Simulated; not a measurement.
# NaLi5Sn4, a composed functional: a self-consistent calculation at fixed positions

Program: an electronic-structure code (development build), plane waves with its own PAW datasets. The cell is strained, with displaced atoms. It was generated, and needn't be a real material.

## Input

Lengths are in Å, energies in eV and positions fractional. Keys for the starting density, mixing and convergence are left out.

```yaml
crystal:
  lattice:
    - [4.720677, 0.035476, -0.026232]
    - [-2.329615, 4.026015, 0.022477]
    - [-2.408985, 1.354443, 10.684714]
  atoms:
    - { symbol: Na, position: [0.551889, 0.522309, 0.488691] }
    - { symbol: Li, position: [0.585043, 0.393286, 0.785789] }
    - { symbol: Li, position: [0.912226, 0.06365, 0.813454] }
    - { symbol: Sn, position: [0.74936, 0.214839, 0.296699] }
    - { symbol: Sn, position: [0.674503, 0.308066, 0.036981] }
    - { symbol: Li, position: [0.828817, 0.140732, 0.562712] }
    - { symbol: Sn, position: [0.193716, 0.763518, 0.662217] }
    - { symbol: Li, position: [0.059974, 0.929357, 0.163142] }
    - { symbol: Sn, position: [0.323849, 0.734445, 0.929158] }
    - { symbol: Li, position: [0.104487, 0.819064, 0.401464] }
kpoints:
  mp_grid: { grid: [3, 3, 1], shift: [0, 0, 0] }
magnetization:
  spin_polarized: false
scf:
  occupations: { method: fermi_dirac, width: 0.0371 }
hamiltonian:
  pseudopotentials: { kind: paw }
  xc:
    exchange: pbe
    correlation: pbe
    exx: { coeff: 0.234, omega: 0.222 }
basis:
  ecutwfc: 420
```

## Result

The hybrid ran on the mesh above. Its free energy and density were then corrected to a 5×5×2 mesh, by adding the change that a PBE run showed between the two meshes.

- Free energy: -26624.2695 eV per cell, -2662.4270 eV per atom (its zero depends on the PAW datasets)
- Valence electrons: 80
- k-points at the start of the run: 5
- Spin: not polarised

Electrons near each atom are the smooth valence density's integral over a sphere (radii in Å: Na 1.40, Li 1.40, Sn 1.40). The spheres may overlap, only waves up to 11 Å⁻¹ are summed, and the values aren't ionic charges.

| Atom | Electrons |
|---|---|
| Na 1 | 8.37 |
| Li 2 | 2.75 |
| Li 3 | 2.65 |
| Sn 4 | 12.27 |
| Sn 5 | 12.34 |
| Li 6 | 2.73 |
| Sn 7 | 12.34 |
| Li 8 | 2.57 |
| Sn 9 | 12.32 |
| Li 10 | 2.75 |

Long-wave Fourier components of the smooth valence density, as its integral over the cell times exp(-iG·r), in electrons:

| h k l | d, Å | Re | Im |
|---|---|---|---|
| 0 0 1 | 10.668 | 3.67 | 3.00 |
| 0 0 2 | 5.334 | 7.88 | 2.18 |
| 1 0 0 | 4.067 | -7.96 | 4.92 |
| 1 -1 -1 | 4.024 | -9.89 | 0.24 |
| 0 1 0 | 4.009 | -4.31 | 0.91 |
| 1 0 -1 | 3.982 | -23.9 | -0.36 |
| 0 1 1 | 3.925 | -18.2 | -5.62 |
| 1 -1 0 | 3.915 | -24.4 | -7.43 |
| 1 0 1 | 3.641 | 14.3 | 0.05 |
| 1 -1 -2 | 3.631 | 15.0 | -2.62 |
| 0 1 -1 | 3.602 | 19.6 | -1.77 |
| 0 0 3 | 3.556 | 13.8 | 5.93 |
| 1 0 -2 | 3.466 | -11.0 | 5.62 |
| 0 1 2 | 3.426 | -10.7 | 2.26 |

This state isn't known to be the ground state.
